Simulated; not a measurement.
# LaS2Ir, HSE06: a self-consistent calculation at fixed positions

Program: an electronic-structure code (development build), plane waves with its own PAW datasets. The cell is a known structure type with other elements put in, at an estimated volume. It was generated, and needn't be a real material.

## Input

Lengths are in Å, energies in eV and positions fractional. Keys for the starting density, mixing and convergence are left out.

```yaml
crystal:
  lattice:
    - [3.92823786, 0.0, 0.0]
    - [-1.96411893, 3.40195877, 0.0]
    - [-1.96411893, 1.13398659, 6.98901787]
  atoms:
    - { symbol: La, position: [0.5, 0.5, 0.5] }
    - { symbol: S, position: [0.2337, 0.7663, 0.7011] }
    - { symbol: S, position: [0.7663, 0.2337, 0.2989] }
    - { symbol: Ir, position: [0.0, 0.0, 0.0], spin: 1.0 }
kpoints:
  mp_grid: { grid: [3, 3, 2], shift: [0, 0, 0] }
magnetization:
  spin_polarized: true
scf:
  occupations: { method: fermi_dirac, width: 0.013 }
hamiltonian:
  pseudopotentials: { kind: paw }
  xc: hse06
basis:
  ecutwfc: 420
```

## Result

The hybrid ran on the mesh above. Its free energy and density were then corrected to a 5×5×3 mesh, by adding the change that a PBE run showed between the two meshes.

- Free energy: -19997.3830 eV per cell, -4999.3457 eV per atom (its zero depends on the PAW datasets)
- Valence electrons: 40
- k-points at the start of the run: 8
- Spin: collinear
- Total spin moment of the cell: about 2.0 μB

Electrons near each atom are the smooth valence density's integral over a sphere (radii in Å: La 1.40, S 1.32, Ir 1.40). The spheres may overlap, only waves up to 11 Å⁻¹ are summed, and the values aren't ionic charges. The spin moments are the program's own, from other spheres that don't overlap.

| Atom | Electrons | Spin moment, μB |
|---|---|---|
| La 1 | 8.41 | 0.02 |
| S 2 | 5.48 | 0.07 |
| S 3 | 5.48 | 0.07 |
| Ir 4 | 15.28 | 1.73 |

Long-wave Fourier components of the smooth valence density, as its integral over the cell times exp(-iG·r), in electrons:

| h k l | d, Å | Re | Im |
|---|---|---|---|
| 0 0 1 | 6.989 | 3.27 | 0.00 |
| 0 0 2 | 3.494 | 11.0 | 0.00 |
| 0 1 0 | 3.358 | 6.84 | 0.00 |
| 1 0 0 | 3.358 | 6.84 | 0.00 |
| 1 -1 -1 | 3.358 | 6.84 | 0.00 |
| 0 1 1 | 3.236 | 9.26 | 0.00 |
| 1 0 -1 | 3.236 | 9.26 | 0.00 |
| 1 -1 0 | 3.236 | 9.27 | 0.00 |
| 0 1 -1 | 2.854 | 17.5 | 0.00 |
| 1 0 1 | 2.854 | 17.5 | 0.00 |
| 1 -1 -2 | 2.854 | 17.5 | 0.00 |
| 0 1 2 | 2.642 | 7.70 | 0.00 |
| 1 0 -2 | 2.642 | 7.70 | 0.00 |
| 1 -1 1 | 2.642 | 7.69 | 0.00 |

This state isn't known to be the ground state.
